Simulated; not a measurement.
# ZrOs, r2SCAN: a self-consistent calculation at fixed positions

Program: an electronic-structure code (development build), plane waves with its own PAW datasets. The cell is a slab in vacuum. It was generated, and needn't be a real material.

## Input

Lengths are in Å, energies in eV and positions fractional. Keys for the starting density, mixing and convergence are left out.

```yaml
crystal:
  lattice:
    - [3.197704, 0.0, 0.0]
    - [0.007231, 3.221448, 0.0]
    - [0.0, 0.0, 15.649961]
  atoms:
    - { symbol: Zr, position: [0.431483, 0.481245, 0.042022] }
    - { symbol: Os, position: [0.892469, 0.050164, 0.15878] }
kpoints:
  mp_grid: { grid: [6, 6, 1], shift: [0.0, 0.0, 0.0] }
magnetization:
  spin_polarized: false
scf:
  occupations: { method: fermi_dirac }
  lower_state_search: "off"
hamiltonian:
  pseudopotentials: { kind: paw }
  xc: r2scan
basis:
  ecutwfc: 500
```

## Result

- Free energy: -15589.2228 eV per cell, -7794.6114 eV per atom (its zero depends on the PAW datasets)
- Energy extrapolated to zero smearing: -15589.1799 eV per cell
- Valence electrons: 28
- k-points at the start of the run: 20
- Spin: not polarised

Electrons near each atom are the smooth valence density's integral over a sphere (radii in Å: Zr 1.40, Os 1.40). The spheres may overlap, only waves up to 11 Å⁻¹ are summed, and the values aren't ionic charges.

| Atom | Electrons |
|---|---|
| Zr 1 | 9.93 |
| Os 2 | 14.48 |

Long-wave Fourier components of the smooth valence density, as its integral over the cell times exp(-iG·r), in electrons:

| h k l | d, Å | Re | Im |
|---|---|---|---|
| 0 0 1 | 15.650 | 19.7 | -16.2 |
| 0 0 2 | 7.825 | 3.07 | -18.7 |
| 0 0 3 | 5.217 | -6.70 | -8.68 |
| 0 0 4 | 3.913 | -4.09 | 1.66 |
| 0 1 0 | 3.221 | 2.97 | -3.78 |
| 1 0 0 | 3.198 | 1.83 | 3.43 |
| 0 1 1 | 3.155 | -3.57 | -8.20 |
| 0 1 -1 | 3.155 | 1.79 | 3.51 |
| 1 0 1 | 3.133 | 2.95 | -3.79 |
| 1 0 -1 | 3.133 | -5.51 | 5.43 |
| 0 0 5 | 3.130 | 3.76 | 3.12 |
| 0 1 2 | 2.979 | -11.2 | -4.32 |
| 0 1 -2 | 2.979 | -5.30 | 5.36 |
| 1 0 2 | 2.960 | -3.29 | -7.90 |

This state isn't known to be the ground state.
